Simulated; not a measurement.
# Os4Th2, PBE: a self-consistent calculation at fixed positions

Program: an electronic-structure code (development build), plane waves with its own PAW datasets. The cell is strained, with displaced atoms. It was generated, and needn't be a real material.

## Input

Lengths are in Å, energies in eV and positions fractional. Keys for the starting density, mixing and convergence are left out.

```yaml
crystal:
  lattice:
    - [0.136454, 3.906638, 3.80487]
    - [3.933248, -0.00478, 3.946105]
    - [3.957428, 4.072053, -0.02896]
  atoms:
    - { symbol: Os, position: [0.615925, 0.615578, 0.630159] }
    - { symbol: Os, position: [0.136647, 0.635053, 0.631419] }
    - { symbol: Os, position: [0.626931, 0.641219, 0.098748] }
    - { symbol: Os, position: [0.627907, 0.115628, 0.631505] }
    - { symbol: Th, position: [0.999706, 0.006004, 0.013784] }
    - { symbol: Th, position: [0.256185, 0.254268, 0.25365] }
kpoints:
  mp_grid: { grid: [4, 4, 4], shift: [0.5, 0.5, 0.5] }
magnetization:
  spin_polarized: false
scf:
  occupations: { method: fermi_dirac }
  lower_state_search: "off"
hamiltonian:
  pseudopotentials: { kind: paw }
  xc: pbe
basis:
  ecutwfc: 420
```

## Result

- Free energy: -72006.7564 eV per cell, -12001.1261 eV per atom (its zero depends on the PAW datasets)
- Energy extrapolated to zero smearing: -72006.6695 eV per cell
- Valence electrons: 88
- k-points at the start of the run: 32
- Spin: not polarised

Electrons near each atom are the smooth valence density's integral over a sphere (radii in Å: Os 1.40, Th 1.40). The spheres may overlap, only waves up to 11 Å⁻¹ are summed, and the values aren't ionic charges.

| Atom | Electrons |
|---|---|
| Os 1 | 14.87 |
| Os 2 | 14.89 |
| Os 3 | 14.87 |
| Os 4 | 14.87 |
| Th 5 | 8.66 |
| Th 6 | 8.65 |

Long-wave Fourier components of the smooth valence density, as its integral over the cell times exp(-iG·r), in electrons:

| h k l | d, Å | Re | Im |
|---|---|---|---|
| 0 0 1 | 4.604 | -8.25 | 12.3 |
| 0 1 0 | 4.570 | -9.07 | 11.5 |
| 1 1 1 | 4.564 | -11.5 | -9.35 |
| 1 0 0 | 4.355 | -11.5 | 9.50 |
| 1 0 1 | 3.986 | -0.86 | -0.35 |
| 1 1 0 | 3.886 | 1.12 | 0.19 |
| 0 1 1 | 3.873 | -1.82 | -0.38 |
| 0 1 -1 | 2.846 | 6.95 | 2.18 |
| 1 1 2 | 2.838 | 6.53 | -5.61 |
| 1 2 1 | 2.786 | 6.11 | -5.04 |
| 2 1 1 | 2.723 | 6.23 | 0.27 |
| 1 -1 0 | 2.722 | 5.93 | 1.52 |
| 1 0 -1 | 2.703 | 5.91 | 2.85 |
| 1 0 2 | 2.443 | 10.4 | 13.5 |

This state isn't known to be the ground state.
